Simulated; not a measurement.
# Cs2PdCl3, LDA with spin-orbit coupling: a self-consistent calculation at fixed positions

Program: an electronic-structure code (development build), plane waves with its own PAW datasets. The cell is a crystal's, with a point defect. It was generated, and needn't be a real material.

## Input

Lengths are in Å, energies in eV and positions fractional. Keys for the starting density, mixing and convergence are left out.

```yaml
crystal:
  lattice:
    - [7.607771, 0.050832, 0.018401]
    - [0.050832, 7.53714, 0.037711]
    - [0.011611, 0.023795, 4.759972]
  atoms:
    - { symbol: Cs, position: [0.994409, 0.513561, 0.504868] }
    - { symbol: Cs, position: [0.50972, 0.013051, 0.500717] }
    - { symbol: Pd, position: [0.003927, 0.00146, 0.996772], spin: 1, spin_axis: [0.99997, 0.00668, 0.00242] }
    - { symbol: Cl, position: [0.792249, 0.206905, 0.987539] }
    - { symbol: Cl, position: [0.77994, 0.782424, 0.012949] }
    - { symbol: Cl, position: [0.222342, 0.776396, 0.996293] }
kpoints:
  mp_grid: { grid: [3, 3, 4], shift: [0.5, 0.0, 0.0] }
magnetization:
  noncollinear: true
  spin_orbit: true
scf:
  occupations: { method: fermi_dirac }
hamiltonian:
  pseudopotentials: { kind: paw_fr }
  xc: lda
basis:
  ecutwfc: 420
```

## Result

- Free energy: -21003.6002 eV per cell, -3500.6000 eV per atom (its zero depends on the PAW datasets)
- Energy extrapolated to zero smearing: -21003.5649 eV per cell
- Valence electrons: 57
- k-points at the start of the run: 36
- Spin: spinor wavefunctions
- Total spin moment of the cell: about (0.7, 0.0, 0.0) μB

Electrons near each atom are the smooth valence density's integral over a sphere (radii in Å: Cs 1.40, Pd 1.40, Cl 1.28). The spheres may overlap, only waves up to 11 Å⁻¹ are summed, and the values aren't ionic charges. The spin moments are the program's own, under a smooth weight round each atom that overlaps its neighbours', so an atom can show some of a neighbour's spin and they needn't add up to the total.

| Atom | Electrons | Spin moment (x, y, z), μB |
|---|---|---|
| Cs 1 | 6.66 | 0.00, 0.00, 0.00 |
| Cs 2 | 6.66 | 0.00, 0.00, 0.00 |
| Pd 3 | 17.32 | 0.34, 0.00, 0.00 |
| Cl 4 | 6.27 | 0.04, 0.00, 0.00 |
| Cl 5 | 6.18 | 0.11, 0.00, 0.00 |
| Cl 6 | 6.19 | 0.03, 0.00, 0.00 |

Long-wave Fourier components of the smooth valence density, as its integral over the cell times exp(-iG·r), in electrons:

| h k l | d, Å | Re | Im |
|---|---|---|---|
| 1 0 0 | 7.607 | 20.8 | 6.52 |
| 0 1 0 | 7.536 | 20.8 | 6.39 |
| 1 1 0 | 5.390 | 9.69 | 2.82 |
| 1 -1 0 | 5.318 | -1.28 | 0.03 |
| 0 0 1 | 4.760 | 20.1 | 0.60 |
| 1 0 1 | 4.044 | 17.0 | 4.30 |
| 0 1 1 | 4.043 | 17.5 | 4.94 |
| 1 0 -1 | 4.026 | 16.7 | 3.39 |
| 0 1 -1 | 4.006 | 16.2 | 4.50 |
| 2 0 0 | 3.804 | 9.71 | 1.53 |
| 0 2 0 | 3.768 | 9.63 | -0.81 |
| 1 1 1 | 3.587 | 25.9 | 1.34 |
| 1 -1 -1 | 3.553 | 17.6 | 1.81 |
| 1 1 -1 | 3.549 | 25.4 | -0.45 |

This state isn't known to be the ground state.
